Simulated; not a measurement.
# NiO2Ag2, PBE with spin-orbit coupling: a self-consistent calculation at fixed positions

Program: an electronic-structure code (development build), plane waves with its own PAW datasets. The cell is strained, with displaced atoms. It was generated, and needn't be a real material.

## Input

Lengths are in Å, energies in eV and positions fractional. Keys for the starting density, mixing and convergence are left out.

```yaml
crystal:
  lattice:
    - [-0.012368, 3.003948, 0.001614]
    - [2.607893, -1.512685, 0.006377]
    - [-0.896267, 1.501098, -8.315614]
  atoms:
    - { symbol: Ni, position: [0.000522, 0.014745, 0.001168], spin: 2, spin_axis: [-0.10548, 0.17665, -0.97861] }
    - { symbol: O, position: [0.396628, 0.663392, 0.879509] }
    - { symbol: O, position: [0.610334, 0.351446, 0.12492] }
    - { symbol: Ag, position: [0.797501, 0.228639, 0.635925] }
    - { symbol: Ag, position: [0.223042, 0.788363, 0.361838] }
kpoints:
  mp_grid: { grid: [7, 7, 2], shift: [0.5, 0.5, 0.0] }
magnetization:
  noncollinear: true
  spin_orbit: true
scf:
  occupations: { method: fermi_dirac }
hamiltonian:
  pseudopotentials: { kind: paw_fr }
  xc: pbe
basis:
  ecutwfc: 420
```

## Result

- Free energy: -22157.7363 eV per cell, -4431.5473 eV per atom (its zero depends on the PAW datasets)
- Energy extrapolated to zero smearing: -22157.7018 eV per cell
- Valence electrons: 68
- k-points at the start of the run: 98
- Spin: spinor wavefunctions
- Total spin moment of the cell: about (-0.4, -0.2, -0.6) μB

Electrons near each atom are the smooth valence density's integral over a sphere (radii in Å: Ni 1.38, O 0.95, Ag 1.40). The spheres may overlap, only waves up to 11 Å⁻¹ are summed, and the values aren't ionic charges. The spin moments are the program's own, under a smooth weight round each atom that overlaps its neighbours', so an atom can show some of a neighbour's spin and they needn't add up to the total.

| Atom | Electrons | Spin moment (x, y, z), μB |
|---|---|---|
| Ni 1 | 18.01 | -0.30, -0.17, -0.51 |
| O 2 | 5.54 | -0.05, -0.03, -0.09 |
| O 3 | 5.55 | -0.05, -0.03, -0.08 |
| Ag 4 | 17.92 | 0.00, 0.00, -0.01 |
| Ag 5 | 17.92 | 0.00, 0.00, -0.01 |

Long-wave Fourier components of the smooth valence density, as the integral over the cell of the density times exp(-iG·r), in electrons:

| h k l | d, Å | Re | Im |
|---|---|---|---|
| 0 0 1 | 8.314 | 2.17 | -0.41 |
| 0 0 2 | 4.157 | 11.0 | -0.29 |
| 0 0 3 | 2.771 | 27.3 | 0.37 |
| 1 -1 1 | 2.597 | 12.9 | 0.93 |
| 0 1 0 | 2.586 | 12.2 | -1.17 |
| 1 0 0 | 2.579 | 11.4 | -0.24 |
| 1 -1 0 | 2.554 | -8.46 | 1.31 |
| 0 1 -1 | 2.550 | -5.38 | 0.06 |
| 1 0 1 | 2.536 | -8.14 | 1.02 |
| 1 -1 2 | 2.410 | 15.8 | 0.95 |
| 1 0 -1 | 2.397 | 16.7 | -0.76 |
| 0 1 1 | 2.396 | 17.6 | -1.35 |
| 0 1 -2 | 2.312 | 36.2 | -2.29 |
| 1 -1 -1 | 2.311 | 34.2 | 0.96 |

This state isn't known to be the ground state.
